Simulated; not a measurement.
# I2Sr4N, PBE with spin-orbit coupling: a self-consistent calculation at fixed positions

Program: an electronic-structure code (development build), plane waves with its own PAW datasets. The cell is a crystal's, with a point defect. It was generated, and needn't be a real material.

## Input

Lengths are in Å, energies in eV and positions fractional. Keys for the starting density, mixing and convergence are left out.

```yaml
crystal:
  lattice:
    - [6.229327, 3.423174, 0.116403]
    - [-2.155663, 3.560388, -0.112902]
    - [2.296712, 1.017765, 8.04698]
  atoms:
    - { symbol: I, position: [0.014854, 0.993551, 0.99778] }
    - { symbol: I, position: [0.489509, 0.484491, 0.994481] }
    - { symbol: Sr, position: [0.23088, 0.503363, 0.838435] }
    - { symbol: Sr, position: [0.725069, 0.000796, 0.82922] }
    - { symbol: Sr, position: [0.272025, 0.99555, 0.171744] }
    - { symbol: Sr, position: [0.777779, 0.495918, 0.177243] }
    - { symbol: "N", position: [0.495815, 0.975661, 0.493153] }
kpoints:
  mp_grid: { grid: [3, 4, 3], shift: [0.5, 0.0, 0.0] }
magnetization:
  noncollinear: true
  spin_orbit: true
scf:
  occupations: { method: fermi_dirac, width: 0.033 }
hamiltonian:
  pseudopotentials: { kind: paw_fr }
  xc: pbe
basis:
  ecutwfc: 420
```

## Result

- Free energy: -29587.2952 eV per cell, -4226.7565 eV per atom (its zero depends on the PAW datasets)
- Energy extrapolated to zero smearing: -29587.2847 eV per cell
- Valence electrons: 79
- k-points at the start of the run: 19
- Spin: spinor wavefunctions, with every site's spin moment under 0.01 μB

Electrons near each atom are the smooth valence density's integral over a sphere (radii in Å: I 1.40, Sr 1.40, N 1.02). The spheres may overlap, only waves up to 11 Å⁻¹ are summed, and the values aren't ionic charges.

| Atom | Electrons |
|---|---|
| I 1 | 15.60 |
| I 2 | 15.60 |
| Sr 3 | 8.48 |
| Sr 4 | 8.33 |
| Sr 5 | 8.41 |
| Sr 6 | 8.26 |
| N 7 | 4.22 |

Long-wave Fourier components of the smooth valence density, as its integral over the cell times exp(-iG·r), in electrons:

| h k l | d, Å | Re | Im |
|---|---|---|---|
| 0 0 1 | 7.997 | 43.0 | 0.11 |
| 1 0 0 | 6.751 | -5.02 | -2.66 |
| 1 0 1 | 6.194 | 4.87 | -3.57 |
| 1 0 -1 | 4.513 | 4.55 | -2.04 |
| 0 1 0 | 4.154 | 4.26 | 0.06 |
| 1 0 2 | 4.033 | -4.01 | -4.18 |
| 0 0 2 | 3.998 | 16.2 | 2.24 |
| 0 1 -1 | 3.769 | -4.05 | -1.02 |
| 0 1 1 | 3.609 | -3.92 | -1.41 |
| 1 -1 0 | 3.576 | 15.3 | -1.33 |
| 1 -1 1 | 3.555 | 5.83 | -0.77 |
| 2 0 1 | 3.527 | 14.2 | -0.24 |
| 1 1 0 | 3.501 | 15.9 | 0.59 |
| 2 0 0 | 3.376 | 5.34 | -0.07 |

A later search on this cell and these settings reached a state 33 meV per atom lower, so the state above isn't the ground state.
